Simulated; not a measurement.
# O4PdAuIn2, PBE: a self-consistent calculation at fixed positions

Program: an electronic-structure code (development build), plane waves with its own PAW datasets. The cell is a crystal's, with a point defect. It was generated, and needn't be a real material.

## Input

Lengths are in Å, energies in eV and positions fractional. Keys for the starting density, mixing and convergence are left out.

```yaml
crystal:
  lattice:
    - [1.629232, 2.769613, -0.039879]
    - [-1.693933, 2.806969, -0.088148]
    - [0.181282, -0.277609, 12.368777]
  atoms:
    - { symbol: O, position: [0.333796, 0.366996, 0.085701] }
    - { symbol: O, position: [0.642503, 0.610515, 0.578986] }
    - { symbol: O, position: [0.357872, 0.366551, 0.408623] }
    - { symbol: O, position: [0.650025, 0.740853, 0.918011] }
    - { symbol: Pd, position: [0.300456, 0.376935, 0.235404] }
    - { symbol: Au, position: [0.570856, 0.768193, 0.756416] }
    - { symbol: In, position: [0.071994, 0.936281, 0.9994] }
    - { symbol: In, position: [0.976144, 0.014975, 0.512586] }
kpoints:
  mp_grid: { grid: [6, 6, 2], shift: [0.0, 0.0, 0.0] }
magnetization:
  spin_polarized: true
scf:
  occupations: { method: fermi_dirac }
hamiltonian:
  pseudopotentials: { kind: paw }
  xc: pbe
total_charge: -1
basis:
  ecutwfc: 420
```

## Result

- Free energy: -33570.4443 eV per cell, -4196.3055 eV per atom (its zero depends on the PAW datasets)
- Energy extrapolated to zero smearing: -33570.3956 eV per cell
- Valence electrons: 88
- k-points at the start of the run: 40
- Spin: collinear, with every site's spin moment under 0.01 μB

Electrons near each atom are the smooth valence density's integral over a sphere (radii in Å: O 0.95, Pd 1.40, Au 1.40, In 1.40). The spheres may overlap, only waves up to 11 Å⁻¹ are summed, and the values aren't ionic charges.

| Atom | Electrons |
|---|---|
| O 1 | 5.83 |
| O 2 | 5.82 |
| O 3 | 5.64 |
| O 4 | 5.85 |
| Pd 5 | 17.48 |
| Au 6 | 17.94 |
| In 7 | 12.15 |
| In 8 | 12.00 |

Long-wave Fourier components of the smooth valence density, as its integral over the cell times exp(-iG·r), in electrons:

| h k l | d, Å | Re | Im |
|---|---|---|---|
| 0 0 1 | 12.355 | 2.41 | 1.43 |
| 0 0 2 | 6.178 | 0.29 | -2.89 |
| 0 0 3 | 4.119 | -5.05 | 1.43 |
| 0 0 4 | 3.089 | 28.8 | -0.38 |
| 0 1 0 | 2.881 | -2.28 | 6.15 |
| 0 1 -1 | 2.836 | 26.9 | -6.66 |
| 1 0 0 | 2.826 | -10.0 | -7.97 |
| 1 1 0 | 2.786 | -1.86 | 1.84 |
| 0 1 1 | 2.776 | -23.5 | 15.2 |
| 1 0 1 | 2.756 | -22.5 | -10.9 |
| 1 0 -1 | 2.754 | 21.1 | 0.63 |
| 1 1 -1 | 2.744 | -30.2 | 2.13 |
| 1 1 1 | 2.692 | 21.9 | 0.10 |
| 0 1 -2 | 2.660 | 18.2 | -3.12 |

This state isn't known to be the ground state.
